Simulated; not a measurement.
# RhEuH2MgN2Be2, a composed functional +U: a self-consistent calculation at fixed positions

Program: an electronic-structure code (development build), plane waves with its own PAW datasets. The cell is a stack of two films. It was generated, and needn't be a real material.

## Input

Lengths are in Å, energies in eV and positions fractional. Keys for the starting density, mixing and convergence are left out.

```yaml
crystal:
  lattice:
    - [3.227449, 0.007566, -0.032114]
    - [0.879832, 5.360566, -0.026853]
    - [-0.066775, -0.022844, 6.729752]
  atoms:
    - { symbol: Rh, position: [0.552337, 0.691899, 0.177383], spin: 1.0 }
    - { symbol: Eu, position: [0.241436, 0.206065, 0.408949], spin: 7.0 }
    - { symbol: H, position: [0.118139, 0.443875, 0.054018] }
    - { symbol: H, position: [0.85454, 0.95933, 0.316348] }
    - { symbol: Mg, position: [0.774514, 0.808096, 0.631264] }
    - { symbol: "N", position: [0.320838, 0.089298, 0.737792] }
    - { symbol: "N", position: [0.794457, 0.578033, 0.8414] }
    - { symbol: Be, position: [0.316085, 0.482841, 0.745744] }
    - { symbol: Be, position: [0.814511, 0.249406, 0.871516] }
kpoints:
  mp_grid: { grid: [6, 4, 3], shift: [0.5, 0.0, 0.0] }
magnetization:
  spin_polarized: true
scf:
  occupations: { method: fermi_dirac, width: 0.0583 }
hamiltonian:
  pseudopotentials: { kind: paw }
  xc: { exchange: slater, correlation: pbe }
  hubbard:
    projectors: all-electron-ortho-atomic
    sites: [{ species: Rh, l: d, u_eff: 2.07 }]
basis:
  ecutwfc: 420
```

## Result

- Free energy: -17542.8842 eV per cell, -1949.2094 eV per atom (its zero depends on the PAW datasets)
- Energy extrapolated to zero smearing: -17542.8618 eV per cell
- Valence electrons: 60
- k-points at the start of the run: 36
- Spin: collinear
- Total spin moment of the cell: about 6.8 μB

Electrons near each atom are the smooth valence density's integral over a sphere (radii in Å: Rh 1.40, Eu 1.40, H 0.66, Mg 1.40, N 1.02, Be 1.31). The spheres may overlap, only waves up to 11 Å⁻¹ are summed, and the values aren't ionic charges. The spin moments are the program's own, from other spheres that don't overlap.

| Atom | Electrons | Spin moment, μB |
|---|---|---|
| Rh 1 | 15.85 | -0.10 |
| Eu 2 | 14.97 | 6.17 |
| H 3 | 0.48 | 0.00 |
| H 4 | 0.60 | 0.01 |
| Mg 5 | 9.59 | 0.00 |
| N 6 | 4.69 | -0.03 |
| N 7 | 4.83 | 0.01 |
| Be 8 | 2.51 | 0.01 |
| Be 9 | 2.14 | 0.00 |

Eigenvalues of the Hubbard occupation matrices (spin up; spin down):

- Rh 1 4d: 0.69 0.78 0.85 0.89 0.95; 0.75 0.79 0.89 0.92 0.95

Long-wave Fourier components of the smooth valence density, as its integral over the cell times exp(-iG·r), in electrons:

| h k l | d, Å | Re | Im |
|---|---|---|---|
| 0 0 1 | 6.729 | -8.17 | -5.11 |
| 0 1 0 | 5.358 | 0.26 | 6.76 |
| 0 1 -1 | 4.205 | -10.7 | 6.97 |
| 0 1 1 | 4.178 | -9.31 | 14.1 |
| 0 0 2 | 3.364 | -9.38 | -3.37 |
| 1 0 0 | 3.183 | -8.76 | 0.93 |
| 1 1 0 | 2.958 | -19.7 | -13.3 |
| 1 0 -1 | 2.898 | 1.88 | -1.82 |
| 0 1 -2 | 2.858 | -19.2 | -9.57 |
| 1 0 1 | 2.857 | -10.8 | 14.2 |
| 0 1 2 | 2.841 | 21.7 | -8.56 |
| 1 1 -1 | 2.729 | 18.8 | -1.02 |
| 1 1 1 | 2.688 | 0.99 | -9.62 |
| 0 2 0 | 2.679 | -15.5 | -11.0 |

This state isn't known to be the ground state.
